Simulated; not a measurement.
# Lu2Ni4, a composed functional +U: a self-consistent calculation at fixed positions

Program: an electronic-structure code (development build), plane waves with its own PAW datasets. The cell is a known structure type with other elements put in, at an estimated volume. It was generated, and needn't be a real material.

## Input

Lengths are in Å, energies in eV and positions fractional. Keys for the starting density, mixing and convergence are left out.

```yaml
crystal:
  lattice:
    - [0.0, 3.563625, 3.563625]
    - [3.563625, 0.0, 3.563625]
    - [3.563625, 3.563625, 0.0]
  atoms:
    - { symbol: Lu, position: [0.0, 0.0, 0.0] }
    - { symbol: Lu, position: [0.25, 0.25, 0.25] }
    - { symbol: Ni, position: [0.625, 0.625, 0.625] }
    - { symbol: Ni, position: [0.125, 0.625, 0.625] }
    - { symbol: Ni, position: [0.625, 0.625, 0.125] }
    - { symbol: Ni, position: [0.625, 0.125, 0.625] }
kpoints:
  mp_grid: { grid: [5, 5, 5], shift: [0.0, 0.0, 0.0] }
magnetization:
  spin_polarized: false
scf:
  occupations: { method: fermi_dirac }
  lower_state_search: "off"
hamiltonian:
  pseudopotentials: { kind: paw }
  xc: { exchange: r2scan, correlation: pbe }
  hubbard:
    projectors: all-electron-ortho-atomic
    sites: [{ species: Ni, l: d, u_eff: 6.35 }]
basis:
  ecutwfc: 500
```

## Result

- Free energy: -52852.3957 eV per cell, -8808.7326 eV per atom (its zero depends on the PAW datasets)
- Energy extrapolated to zero smearing: -52852.3558 eV per cell
- Valence electrons: 122
- k-points at the start of the run: 10
- Spin: not polarised

Electrons near each atom are the smooth valence density's integral over a sphere (radii in Å: Lu 1.40, Ni 1.38). The spheres may overlap, only waves up to 11 Å⁻¹ are summed, and the values aren't ionic charges.

| Atom | Electrons |
|---|---|
| Lu 1 | 22.91 |
| Lu 2 | 22.91 |
| Ni 3 | 17.90 |
| Ni 4 | 17.90 |
| Ni 5 | 17.90 |
| Ni 6 | 17.90 |

Eigenvalues of the Hubbard occupation matrices (for one spin):

- Ni 3 3d: 0.88 0.88 0.92 0.93 0.93
- Ni 4 3d: 0.88 0.88 0.92 0.93 0.93
- Ni 5 3d: 0.88 0.88 0.92 0.93 0.93
- Ni 6 3d: 0.88 0.88 0.92 0.93 0.93

Long-wave Fourier components of the smooth valence density, as its integral over the cell times exp(-iG·r), in electrons:

| h k l | d, Å | Re | Im |
|---|---|---|---|
| 0 1 0 | 4.115 | -2.00 | 2.00 |
| 1 0 0 | 4.115 | -2.00 | 2.00 |
| 0 0 1 | 4.115 | -2.00 | 2.00 |
| 1 1 1 | 4.115 | -2.00 | -2.00 |
| 1 -1 0 | 2.520 | 30.6 | 0.00 |
| 0 1 -1 | 2.520 | 30.6 | 0.00 |
| 1 0 -1 | 2.520 | 30.6 | 0.00 |
| 1 2 1 | 2.520 | 30.6 | 0.00 |
| 2 1 1 | 2.520 | 30.6 | 0.00 |
| 1 1 2 | 2.520 | 30.6 | 0.00 |
| 0 2 1 | 2.149 | 29.3 | 29.3 |
| 2 0 1 | 2.149 | 29.3 | 29.3 |
| 1 1 -1 | 2.149 | 29.3 | -29.3 |
| 1 2 0 | 2.149 | 29.3 | 29.3 |

This state isn't known to be the ground state.
